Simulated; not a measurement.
# In2Ag2, r2SCAN0: a self-consistent calculation at fixed positions

Program: an electronic-structure code (development build), plane waves with its own PAW datasets. The cell is a known structure type with other elements put in, then strained and with its atoms displaced. It was generated, and needn't be a real material.

## Input

Lengths are in Å, energies in eV and positions fractional. Keys for the starting density, mixing and convergence are left out.

```yaml
crystal:
  lattice:
    - [3.335491, 0.047225, -0.028886]
    - [-1.626847, 2.736094, 0.043979]
    - [-1.74111, 0.999005, 10.07157]
  atoms:
    - { symbol: In, position: [0.405305, 0.677703, 0.128484] }
    - { symbol: In, position: [0.589863, 0.35309, 0.872038] }
    - { symbol: Ag, position: [0.918497, 0.160312, 0.633471] }
    - { symbol: Ag, position: [0.156877, 0.872631, 0.352688] }
kpoints:
  mp_grid: { grid: [5, 5, 1], shift: [0, 0, 0] }
magnetization:
  spin_polarized: false
scf:
  occupations: { method: fermi_dirac, width: 0.0268 }
hamiltonian:
  pseudopotentials: { kind: paw }
  xc: r2scan0
basis:
  ecutwfc: 500
```

## Result

The hybrid ran on the mesh above. Its free energy and density were then corrected to a 6×7×2 mesh, by adding the change that an r2SCAN run showed between the two meshes.

- Free energy: -26429.4067 eV per cell, -6607.3517 eV per atom (its zero depends on the PAW datasets)
- Valence electrons: 64
- k-points at the start of the run: 13
- Spin: not polarised

Electrons near each atom are the smooth valence density's integral over a sphere (radii in Å: In 1.40, Ag 1.40). The spheres may overlap, only waves up to 11 Å⁻¹ are summed, and the values aren't ionic charges.

| Atom | Electrons |
|---|---|
| In 1 | 11.45 |
| In 2 | 11.42 |
| Ag 3 | 17.91 |
| Ag 4 | 17.95 |

Long-wave Fourier components of the smooth valence density, as its integral over the cell times exp(-iG·r), in electrons:

| h k l | d, Å | Re | Im |
|---|---|---|---|
| 0 0 1 | 10.044 | -6.21 | -1.04 |
| 0 0 2 | 5.022 | -7.06 | -0.54 |
| 0 0 3 | 3.348 | 11.4 | 3.19 |
| 1 0 0 | 2.877 | 5.30 | -4.41 |
| 1 0 -1 | 2.841 | -1.22 | -0.46 |
| 1 -1 -1 | 2.812 | 9.01 | -4.69 |
| 1 -1 0 | 2.756 | -2.28 | 0.22 |
| 0 1 0 | 2.742 | 7.31 | -0.81 |
| 0 1 1 | 2.724 | 8.49 | -0.64 |
| 1 0 1 | 2.695 | -35.9 | 4.25 |
| 1 -1 -2 | 2.661 | -34.9 | 3.29 |
| 1 0 -2 | 2.611 | -9.71 | 5.99 |
| 0 1 -1 | 2.573 | -34.7 | 4.48 |
| 0 1 2 | 2.529 | -8.52 | -0.80 |

This state isn't known to be the ground state.
